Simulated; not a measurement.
# O4CaGeLi2, LDA with spin-orbit coupling: a self-consistent calculation at fixed positions

Program: an electronic-structure code (development build), plane waves with its own PAW datasets. The cell is strained, with displaced atoms. It was generated, and needn't be a real material.

## Input

Lengths are in Å, energies in eV and positions fractional. Keys for the starting density, mixing and convergence are left out.

```yaml
crystal:
  lattice:
    - [-2.586023, 2.542799, 3.233985]
    - [2.466614, -2.521975, 3.124669]
    - [2.559373, 2.495325, -3.217752]
  atoms:
    - { symbol: O, position: [0.353124, 0.389977, 0.436864] }
    - { symbol: O, position: [0.68285, 0.065158, 0.047381] }
    - { symbol: O, position: [0.980861, 0.963633, 0.62527] }
    - { symbol: O, position: [0.075761, 0.65106, 0.011071] }
    - { symbol: Ca, position: [0.509804, 0.4641, 0.004657] }
    - { symbol: Ge, position: [0.980023, 0.99703, 0.010032] }
    - { symbol: Li, position: [0.744142, 0.235186, 0.503735] }
    - { symbol: Li, position: [0.215787, 0.725371, 0.460437] }
kpoints:
  mp_grid: { grid: [5, 5, 5], shift: [0.0, 0.5, 0.5] }
magnetization:
  noncollinear: true
  spin_orbit: true
scf:
  occupations: { method: methfessel_paxton, width: 0.0606 }
hamiltonian:
  pseudopotentials: { kind: paw_fr }
  xc: lda
basis:
  ecutwfc: 420
```

## Result

- Free energy: -8620.6249 eV per cell, -1077.5781 eV per atom (its zero depends on the PAW datasets)
- Energy extrapolated to zero smearing: -8620.6249 eV per cell
- Valence electrons: 54
- k-points at the start of the run: 63
- Spin: spinor wavefunctions, with every site's spin moment under 0.01 μB

Electrons near each atom are the smooth valence density's integral over a sphere (radii in Å: O 0.95, Ca 1.40, Ge 1.40, Li 1.40). The spheres may overlap, only waves up to 11 Å⁻¹ are summed, and the values aren't ionic charges.

| Atom | Electrons |
|---|---|
| O 1 | 5.73 |
| O 2 | 5.93 |
| O 3 | 5.75 |
| O 4 | 5.76 |
| Ca 5 | 8.69 |
| Ge 6 | 15.51 |
| Li 7 | 4.01 |
| Li 8 | 4.55 |

Long-wave Fourier components of the smooth valence density, as the integral over the cell of the density times exp(-iG·r), in electrons:

| h k l | d, Å | Re | Im |
|---|---|---|---|
| 1 0 -1 | 4.014 | 6.59 | 2.61 |
| 1 0 0 | 3.960 | 8.79 | 0.60 |
| 0 1 -1 | 3.936 | 7.77 | -0.32 |
| 0 1 0 | 3.871 | 6.69 | -1.31 |
| 1 -1 0 | 3.576 | 14.0 | 0.98 |
| 0 0 1 | 3.539 | 14.2 | -1.51 |
| 1 1 -1 | 3.178 | 5.42 | 2.99 |
| 1 -1 1 | 2.519 | 5.14 | 1.88 |
| 1 -1 -1 | 2.512 | 2.51 | -2.35 |
| 2 0 -1 | 2.413 | 14.3 | -10.9 |
| 1 1 -2 | 2.390 | 13.8 | 16.4 |
| 0 2 -1 | 2.340 | 14.5 | -8.70 |
| 1 1 0 | 2.339 | 18.5 | 15.0 |
| 2 -1 -1 | 2.152 | 0.35 | -0.24 |

This state isn't known to be the ground state.
